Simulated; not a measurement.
# Cl6Gd2Ir, PBE: a self-consistent calculation at fixed positions

Program: an electronic-structure code (development build), plane waves with its own PAW datasets. The cell is a known structure type with other elements put in, then strained and with its atoms displaced. It was generated, and needn't be a real material.

## Input

Lengths are in Å, energies in eV and positions fractional. Keys for the starting density, mixing and convergence are left out.

```yaml
crystal:
  lattice:
    - [6.625718, 0.083404, 0.02322]
    - [-3.240629, 5.432561, -0.054936]
    - [0.018655, -0.040191, 5.030843]
  atoms:
    - { symbol: Cl, position: [0.141934, 0.841332, 0.210289] }
    - { symbol: Cl, position: [0.145117, 0.33128, 0.22875] }
    - { symbol: Cl, position: [0.691808, 0.853018, 0.231825] }
    - { symbol: Cl, position: [0.84896, 0.183799, 0.75758] }
    - { symbol: Cl, position: [0.330058, 0.16227, 0.724456] }
    - { symbol: Cl, position: [0.856499, 0.690885, 0.777606] }
    - { symbol: Gd, position: [0.337494, 0.667209, 0.731172] }
    - { symbol: Gd, position: [0.657438, 0.34439, 0.27616] }
    - { symbol: Ir, position: [0.016761, 0.018273, 0.992992] }
kpoints:
  mp_grid: { grid: [3, 4, 4], shift: [0.5, 0.0, 0.5] }
magnetization:
  spin_polarized: false
scf:
  occupations: { method: gaussian, width: 0.014 }
  lower_state_search: "off"
hamiltonian:
  pseudopotentials: { kind: paw }
  xc: pbe
basis:
  ecutwfc: 420
```

## Result

- Free energy: -37069.0408 eV per cell, -4118.7823 eV per atom (its zero depends on the PAW datasets)
- Energy extrapolated to zero smearing: -37069.0404 eV per cell
- Valence electrons: 95
- k-points at the start of the run: 24
- Spin: not polarised

Electrons near each atom are the smooth valence density's integral over a sphere (radii in Å: Cl 1.28, Gd 1.40, Ir 1.40). The spheres may overlap, only waves up to 11 Å⁻¹ are summed, and the values aren't ionic charges.

| Atom | Electrons |
|---|---|
| Cl 1 | 6.69 |
| Cl 2 | 6.61 |
| Cl 3 | 6.44 |
| Cl 4 | 6.43 |
| Cl 5 | 6.42 |
| Cl 6 | 6.61 |
| Gd 7 | 15.78 |
| Gd 8 | 15.79 |
| Ir 9 | 17.43 |

Long-wave Fourier components of the smooth valence density, as its integral over the cell times exp(-iG·r), in electrons:

| h k l | d, Å | Re | Im |
|---|---|---|---|
| 1 0 0 | 5.733 | 7.61 | -1.26 |
| 1 -1 0 | 5.603 | 7.76 | -0.84 |
| 0 1 0 | 5.472 | 5.50 | -1.45 |
| 0 0 1 | 5.030 | 12.8 | 0.80 |
| 1 0 -1 | 3.785 | 0.82 | -1.33 |
| 1 0 1 | 3.778 | 30.4 | -1.00 |
| 1 -1 1 | 3.771 | -1.09 | -0.49 |
| 0 1 -1 | 3.733 | 27.1 | 0.16 |
| 1 -1 -1 | 3.716 | 27.7 | 2.04 |
| 0 1 1 | 3.674 | -0.02 | 1.90 |
| 2 -1 0 | 3.312 | 25.7 | 0.63 |
| 1 1 0 | 3.231 | 25.4 | -1.73 |
| 1 -2 0 | 3.161 | 25.0 | 1.03 |
| 2 0 0 | 2.866 | -6.95 | -1.77 |

This state isn't known to be the ground state.
